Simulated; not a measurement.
# NiY, HSE06: a self-consistent calculation at fixed positions

Program: an electronic-structure code (development build), plane waves with its own PAW datasets. The cell is a known structure type with other elements put in, then strained and with its atoms displaced. It was generated, and needn't be a real material.

## Input

Lengths are in Å, energies in eV and positions fractional. Keys for the starting density, mixing and convergence are left out.

```yaml
crystal:
  lattice:
    - [3.35104, 0.007271, -0.011898]
    - [0.007271, 3.377881, -0.006584]
    - [-0.011898, -0.006584, 3.372033]
  atoms:
    - { symbol: Ni, position: [0.956912, 0.007581, 0.903596], spin: 2.0 }
    - { symbol: "Y", position: [0.435805, 0.566388, 0.464204] }
kpoints:
  mp_grid: { grid: [5, 5, 5], shift: [0, 0, 0] }
magnetization:
  spin_polarized: true
scf:
  occupations: { method: fermi_dirac, width: 0.0686 }
hamiltonian:
  pseudopotentials: { kind: paw }
  xc: hse06
basis:
  ecutwfc: 420
```

## Result

- Free energy: -9689.3226 eV per cell, -4844.6613 eV per atom (its zero depends on the PAW datasets)
- Energy extrapolated to zero smearing: -9689.3158 eV per cell
- Valence electrons: 29
- k-points at the start of the run: 63
- Spin: collinear
- Total spin moment of the cell: about -0.5 μB

Electrons near each atom are the smooth valence density's integral over a sphere (radii in Å: Ni 1.38, Y 1.40). The spheres may overlap, only waves up to 11 Å⁻¹ are summed, and the values aren't ionic charges. The spin moments are the program's own, from other spheres that don't overlap.

| Atom | Electrons | Spin moment, μB |
|---|---|---|
| Ni 1 | 17.57 | -0.78 |
| Y 2 | 8.97 | 0.06 |

Long-wave Fourier components of the smooth valence density, as its integral over the cell times exp(-iG·r), in electrons:

| h k l | d, Å | Re | Im |
|---|---|---|---|
| 0 1 0 | 3.378 | 8.96 | 1.75 |
| 0 0 1 | 3.372 | 6.05 | 6.90 |
| 1 0 0 | 3.351 | 8.44 | 1.52 |
| 0 1 -1 | 2.391 | 12.6 | -9.58 |
| 1 0 -1 | 2.385 | 15.0 | -3.27 |
| 1 1 0 | 2.384 | 15.5 | 2.59 |
| 0 1 1 | 2.382 | 13.9 | 5.60 |
| 1 -1 0 | 2.374 | 13.9 | 6.50 |
| 1 0 1 | 2.369 | 10.7 | 11.4 |
| 1 1 -1 | 1.954 | 6.79 | -3.17 |
| 1 -1 -1 | 1.943 | 7.47 | -4.41 |
| 1 1 1 | 1.940 | 4.19 | 6.91 |
| 1 -1 1 | 1.939 | 4.75 | 5.75 |
| 0 2 0 | 1.689 | 10.1 | -2.19 |

This state isn't known to be the ground state.
